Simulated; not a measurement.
# Zr2O8Ge2, LDA: a self-consistent calculation at fixed positions

Program: an electronic-structure code (development build), plane waves with its own PAW datasets. The cell is strained, with displaced atoms. It was generated, and needn't be a real material.

## Input

Lengths are in Å, energies in eV and positions fractional. Keys for the starting density, mixing and convergence are left out.

```yaml
crystal:
  lattice:
    - [0.041903, 4.747679, -0.008372]
    - [4.739755, 0.041903, 0.016119]
    - [2.373355, 2.403866, -5.163809]
  atoms:
    - { symbol: Zr, position: [0.492882, 0.481783, 0.993956] }
    - { symbol: Zr, position: [0.241924, 0.750015, 0.527923] }
    - { symbol: O, position: [0.261779, 0.329308, 0.841978] }
    - { symbol: O, position: [0.076491, 0.126762, 0.339459] }
    - { symbol: O, position: [0.904071, 0.753343, 0.849219] }
    - { symbol: O, position: [0.595824, 0.47293, 0.302101] }
    - { symbol: O, position: [0.456152, 0.923972, 0.665321] }
    - { symbol: O, position: [0.617722, 0.090119, 0.170261] }
    - { symbol: O, position: [0.824662, 0.441617, 0.709141] }
    - { symbol: O, position: [0.159131, 0.726714, 0.170582] }
    - { symbol: Ge, position: [0.032414, 0.986552, 0.964802] }
    - { symbol: Ge, position: [0.761947, 0.25162, 0.484665] }
kpoints:
  mp_grid: { grid: [4, 4, 4], shift: [0.5, 0.5, 0.0] }
magnetization:
  spin_polarized: false
scf:
  occupations: { method: fermi_dirac }
  lower_state_search: "off"
hamiltonian:
  pseudopotentials: { kind: paw }
  xc: lda
basis:
  ecutwfc: 420
```

## Result

- Free energy: -21036.2935 eV per cell, -1753.0245 eV per atom (its zero depends on the PAW datasets)
- Energy extrapolated to zero smearing: -21036.2935 eV per cell
- Valence electrons: 100
- k-points at the start of the run: 32
- Spin: not polarised

Electrons near each atom are the smooth valence density's integral over a sphere (radii in Å: Zr 1.40, O 0.95, Ge 1.40). The spheres may overlap, only waves up to 11 Å⁻¹ are summed, and the values aren't ionic charges.

| Atom | Electrons |
|---|---|
| Zr 1 | 11.00 |
| Zr 2 | 10.69 |
| O 3 | 5.93 |
| O 4 | 5.91 |
| O 5 | 5.91 |
| O 6 | 5.88 |
| O 7 | 5.88 |
| O 8 | 5.77 |
| O 9 | 5.83 |
| O 10 | 5.85 |
| Ge 11 | 14.98 |
| Ge 12 | 15.13 |

Long-wave Fourier components of the smooth valence density, as the integral over the cell of the density times exp(-iG·r), in electrons:

| h k l | d, Å | Re | Im |
|---|---|---|---|
| 0 0 1 | 5.168 | 2.58 | 2.82 |
| 1 0 1 | 4.320 | 5.70 | -3.06 |
| 0 1 0 | 4.319 | 2.48 | -4.17 |
| 1 0 0 | 4.308 | 4.61 | 1.16 |
| 0 1 1 | 4.297 | -3.23 | 4.34 |
| 1 1 1 | 3.384 | 0.06 | 0.13 |
| 1 -1 0 | 3.325 | -2.58 | -10.2 |
| 1 1 0 | 2.834 | 26.9 | -0.90 |
| 1 1 2 | 2.828 | 28.3 | 5.22 |
| 1 -1 1 | 2.805 | 29.3 | -2.75 |
| 0 1 -1 | 2.796 | 6.87 | 8.15 |
| 1 0 2 | 2.793 | 3.90 | 10.6 |
| 1 -1 -1 | 2.787 | 26.2 | -5.68 |
| 1 0 -1 | 2.783 | 3.35 | -10.7 |

This state isn't known to be the ground state.
